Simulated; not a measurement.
# NH3, BLYP: a self-consistent calculation at fixed positions

Program: an electronic-structure code (development build), plane waves with its own PAW datasets. The system is an isolated atom, molecule or cluster in a periodic box.

## Input

Lengths are in Å, energies in eV and positions fractional. Keys for the starting density, mixing and convergence are left out.

```yaml
crystal:
  lattice:
    - [12.953154, 0.0, 0.0]
    - [0.0, 12.539408, 0.0]
    - [0.0, 0.0, 13.175895]
  atoms:
    - { symbol: "N", position: [0.473441158, 0.526352428, 0.483794593] }
    - { symbol: H, position: [0.476905545, 0.497761271, 0.559112727] }
    - { symbol: H, position: [0.448468741, 0.463266231, 0.440887273] }
    - { symbol: H, position: [0.551531259, 0.536733769, 0.464462086] }
kpoints:
  mp_grid: { grid: [1, 1, 1], shift: [0.0, 0.0, 0.0] }
magnetization:
  spin_polarized: false
scf:
  occupations: { method: fermi_dirac }
  lower_state_search: "off"
hamiltonian:
  pseudopotentials: { kind: paw }
  xc: blyp
basis:
  ecutwfc: 420
```

## Result

- Free energy: -434.0113 eV per cell, -108.5028 eV per atom (its zero depends on the PAW datasets)
- Energy extrapolated to zero smearing: -434.0113 eV per cell
- Valence electrons: 8
- k-points at the start of the run: 1
- Spin: not polarised

Electrons near each atom are the smooth valence density's integral over a sphere (radii in Å: N 1.02, H 0.66). The spheres may overlap, only waves up to 11 Å⁻¹ are summed, and the values aren't ionic charges.

| Atom | Electrons |
|---|---|
| N 1 | 5.34 |
| H 2 | 0.90 |
| H 3 | 0.95 |
| H 4 | 0.91 |

Long-wave Fourier components of the smooth valence density, as its integral over the cell times exp(-iG·r), in electrons:

| h k l | d, Å | Re | Im |
|---|---|---|---|
| 0 0 1 | 13.176 | -7.66 | -0.73 |
| 1 0 0 | 12.953 | -7.63 | -1.03 |
| 0 1 0 | 12.539 | -7.65 | 0.91 |
| 1 0 1 | 9.237 | 7.22 | 1.67 |
| 1 0 -1 | 9.237 | 7.40 | 0.30 |
| 0 1 1 | 9.083 | 7.40 | -0.20 |
| 0 1 -1 | 9.083 | 7.25 | -1.58 |
| 1 1 0 | 9.009 | 7.37 | 0.12 |
| 1 -1 0 | 9.009 | 7.23 | 1.85 |
| 1 1 1 | 7.437 | -7.06 | -0.73 |
| 1 1 -1 | 7.437 | -7.08 | 0.54 |
| 1 -1 1 | 7.437 | -6.76 | -2.44 |
| 1 -1 -1 | 7.437 | -7.08 | -1.13 |
| 0 0 2 | 6.588 | 6.73 | 1.34 |

This state isn't known to be the ground state.
